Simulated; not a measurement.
# SiCaO4Li2, PBE: a self-consistent calculation at fixed positions

Program: an electronic-structure code (development build), plane waves with its own PAW datasets. The cell is strained, with displaced atoms. It was generated, and needn't be a real material.

## Input

Lengths are in Å, energies in eV and positions fractional. Keys for the starting density, mixing and convergence are left out.

```yaml
crystal:
  lattice:
    - [-2.511147, 2.510586, 3.235927]
    - [2.518549, -2.500087, 3.233518]
    - [2.49286, 2.4818, -3.227758]
  atoms:
    - { symbol: Si, position: [0.982402, 0.987408, 0.989698] }
    - { symbol: Ca, position: [0.506301, 0.486958, 0.001226] }
    - { symbol: O, position: [0.346445, 0.344624, 0.385072] }
    - { symbol: O, position: [0.66194, 0.047098, 0.994413] }
    - { symbol: O, position: [0.947992, 0.948545, 0.617978] }
    - { symbol: O, position: [0.048602, 0.670003, 0.005061] }
    - { symbol: Li, position: [0.769978, 0.261388, 0.525174] }
    - { symbol: Li, position: [0.24423, 0.75529, 0.489621] }
kpoints:
  mp_grid: { grid: [5, 5, 5], shift: [0.5, 0.5, 0.0] }
magnetization:
  spin_polarized: false
scf:
  occupations: { method: fermi_dirac }
  lower_state_search: "off"
hamiltonian:
  pseudopotentials: { kind: paw }
  xc: pbe
basis:
  ecutwfc: 420
```

## Result

- Free energy: -5143.0546 eV per cell, -642.8818 eV per atom (its zero depends on the PAW datasets)
- Energy extrapolated to zero smearing: -5143.0546 eV per cell
- Valence electrons: 44
- k-points at the start of the run: 63
- Spin: not polarised

Electrons near each atom are the smooth valence density's integral over a sphere (radii in Å: Si 1.40, Ca 1.40, O 0.95, Li 1.40). The spheres may overlap, only waves up to 11 Å⁻¹ are summed, and the values aren't ionic charges.

| Atom | Electrons |
|---|---|
| Si 1 | 7.14 |
| Ca 2 | 8.56 |
| O 3 | 5.78 |
| O 4 | 5.88 |
| O 5 | 5.87 |
| O 6 | 5.88 |
| Li 7 | 3.88 |
| Li 8 | 3.95 |

Long-wave Fourier components of the smooth valence density, as the integral over the cell of the density times exp(-iG·r), in electrons:

| h k l | d, Å | Re | Im |
|---|---|---|---|
| 0 1 0 | 3.966 | -0.71 | -0.04 |
| 1 0 0 | 3.959 | -0.61 | 0.69 |
| 1 0 -1 | 3.957 | 0.01 | 0.09 |
| 0 1 -1 | 3.946 | -0.70 | -1.05 |
| 1 -1 0 | 3.550 | 6.30 | -0.96 |
| 0 0 1 | 3.524 | 6.24 | 0.31 |
| 1 1 -1 | 3.235 | -1.51 | 0.75 |
| 1 -1 -1 | 2.506 | -2.92 | -0.54 |
| 1 -1 1 | 2.496 | -3.40 | -0.74 |
| 2 0 -1 | 2.392 | 7.66 | -13.2 |
| 0 2 -1 | 2.390 | 7.42 | -12.3 |
| 1 1 0 | 2.388 | 8.23 | 13.3 |
| 1 1 -2 | 2.378 | 7.84 | 12.7 |
| 1 -2 0 | 2.122 | -6.39 | 7.09 |

This state isn't known to be the ground state.
